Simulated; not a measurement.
# CoS4Ni2Sn, a composed functional +U: a self-consistent calculation at fixed positions

Program: an electronic-structure code (development build), plane waves with its own PAW datasets. The cell is a known structure type with other elements put in, then strained and with its atoms displaced. It was generated, and needn't be a real material.

## Input

Lengths are in Å, energies in eV and positions fractional. Keys for the starting density, mixing and convergence are left out.

```yaml
crystal:
  lattice:
    - [-0.022259, 5.479614, -0.038221]
    - [5.555669, -0.022259, 0.086333]
    - [2.681354, 2.766463, -5.416207]
  atoms:
    - { symbol: Co, position: [0.994034, 0.993152, 0.999948] }
    - { symbol: S, position: [0.38996, 0.399644, 0.735663] }
    - { symbol: S, position: [0.61761, 0.117025, 0.258319] }
    - { symbol: S, position: [0.892126, 0.877537, 0.727776] }
    - { symbol: S, position: [0.129561, 0.620587, 0.261966] }
    - { symbol: Ni, position: [0.746787, 0.256253, 0.502653] }
    - { symbol: Ni, position: [0.246078, 0.752825, 0.498193] }
    - { symbol: Sn, position: [0.496287, 0.498105, 0.999994] }
kpoints:
  mp_grid: { grid: [4, 4, 4], shift: [0.0, 0.5, 0.0] }
magnetization:
  spin_polarized: false
scf:
  occupations: { method: gaussian, width: 0.0143 }
  lower_state_search: "off"
hamiltonian:
  pseudopotentials: { kind: paw }
  xc: { exchange: slater, correlation: vwn5 }
  hubbard:
    projectors: all-electron-ortho-atomic
    sites:
      - { species: Co, l: d, u: 6.29, j: 0.69 }
      - { species: Ni, l: d, u: 2.67, j: 0.96 }
basis:
  ecutwfc: 420
```

## Result

- Free energy: -25963.6531 eV per cell, -3245.4566 eV per atom (its zero depends on the PAW datasets)
- Energy extrapolated to zero smearing: -25963.6529 eV per cell
- Valence electrons: 91
- k-points at the start of the run: 32
- Spin: not polarised

Electrons near each atom are the smooth valence density's integral over a sphere (radii in Å: Co 1.39, S 1.32, Ni 1.38, Sn 1.40). The spheres may overlap, only waves up to 11 Å⁻¹ are summed, and the values aren't ionic charges.

| Atom | Electrons |
|---|---|
| Co 1 | 16.31 |
| S 2 | 5.38 |
| S 3 | 5.31 |
| S 4 | 5.34 |
| S 5 | 5.38 |
| Ni 6 | 17.53 |
| Ni 7 | 17.73 |
| Sn 8 | 12.49 |

Eigenvalues of the Hubbard occupation matrices (for one spin):

- Co 1 3d: 0.32 0.72 0.95 0.98 0.98
- Ni 6 3d: 0.82 0.83 0.89 0.95 0.96
- Ni 7 3d: 0.82 0.84 0.88 0.95 0.95

Long-wave Fourier components of the smooth valence density, as its integral over the cell times exp(-iG·r), in electrons:

| h k l | d, Å | Re | Im |
|---|---|---|---|
| 0 0 1 | 5.438 | -7.66 | 0.06 |
| 0 1 0 | 5.010 | 3.30 | 1.07 |
| 1 0 1 | 4.920 | 3.12 | 0.55 |
| 0 1 1 | 4.885 | 4.43 | -0.23 |
| 1 0 0 | 4.866 | 3.92 | 0.05 |
| 1 -1 0 | 3.916 | -6.43 | -1.36 |
| 1 1 1 | 3.885 | -6.42 | 2.20 |
| 1 -1 1 | 3.227 | 49.6 | 13.0 |
| 1 1 0 | 3.179 | 50.1 | 12.4 |
| 1 1 2 | 3.143 | 48.8 | -10.0 |
| 1 -1 -1 | 3.131 | 48.4 | -9.46 |
| 0 1 -1 | 3.080 | 4.54 | 0.56 |
| 1 0 2 | 3.043 | 5.82 | 0.43 |
| 1 0 -1 | 3.004 | 4.78 | 0.13 |

This state isn't known to be the ground state.
